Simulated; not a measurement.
# NdAg2In, a composed functional: a self-consistent calculation at fixed positions

Program: an electronic-structure code (development build), plane waves with its own PAW datasets. The cell is a known structure type with other elements put in, at an estimated volume. It was generated, and needn't be a real material.

## Input

Lengths are in Å, energies in eV and positions fractional. Keys for the starting density, mixing and convergence are left out.

```yaml
crystal:
  lattice:
    - [0.0, 3.484906, 3.484906]
    - [3.484906, 0.0, 3.484906]
    - [3.484906, 3.484906, 0.0]
  atoms:
    - { symbol: Nd, position: [0.0, 0.0, 0.0] }
    - { symbol: Ag, position: [0.25, 0.25, 0.25] }
    - { symbol: Ag, position: [0.75, 0.75, 0.75] }
    - { symbol: In, position: [0.5, 0.5, 0.5] }
kpoints:
  mp_grid: { grid: [5, 5, 5], shift: [0.0, 0.0, 0.0] }
magnetization:
  spin_polarized: false
scf:
  occupations: { method: methfessel_paxton, width: 0.0317 }
  lower_state_search: "off"
hamiltonian:
  pseudopotentials: { kind: paw }
  xc: { exchange: { rpw86: 0.85, pbe: 0.15 }, correlation: pbe }
basis:
  ecutwfc: 420
```

## Result

- Free energy: -28279.0293 eV per cell, -7069.7573 eV per atom (its zero depends on the PAW datasets)
- Energy extrapolated to zero smearing: -28279.0294 eV per cell
- Valence electrons: 65
- k-points at the start of the run: 10
- Spin: not polarised

Electrons near each atom are the smooth valence density's integral over a sphere (radii in Å: Nd 1.40, Ag 1.40, In 1.40). The spheres may overlap, only waves up to 11 Å⁻¹ are summed, and the values aren't ionic charges.

| Atom | Electrons |
|---|---|
| Nd 1 | 11.60 |
| Ag 2 | 18.17 |
| Ag 3 | 18.17 |
| In 4 | 11.52 |

Long-wave Fourier components of the smooth valence density, as its integral over the cell times exp(-iG·r), in electrons:

| h k l | d, Å | Re | Im |
|---|---|---|---|
| 0 0 1 | 4.024 | -0.56 | 0.00 |
| 0 1 0 | 4.024 | -0.56 | 0.00 |
| 1 0 0 | 4.024 | -0.56 | 0.00 |
| 1 1 1 | 4.024 | -0.56 | 0.00 |
| 0 1 1 | 3.485 | -11.6 | 0.00 |
| 1 0 1 | 3.485 | -11.6 | 0.00 |
| 1 1 0 | 3.485 | -11.6 | 0.00 |
| 0 1 -1 | 2.464 | 32.3 | 0.00 |
| 1 0 -1 | 2.464 | 32.3 | 0.00 |
| 1 1 2 | 2.464 | 32.3 | 0.00 |
| 1 2 1 | 2.464 | 32.3 | 0.00 |
| 1 -1 0 | 2.464 | 32.3 | 0.00 |
| 2 1 1 | 2.464 | 32.3 | 0.00 |
| 0 1 2 | 2.102 | -1.49 | 0.00 |

A later search on this cell and these settings reached a state 2.0 meV per atom lower, so the state above isn't the ground state.
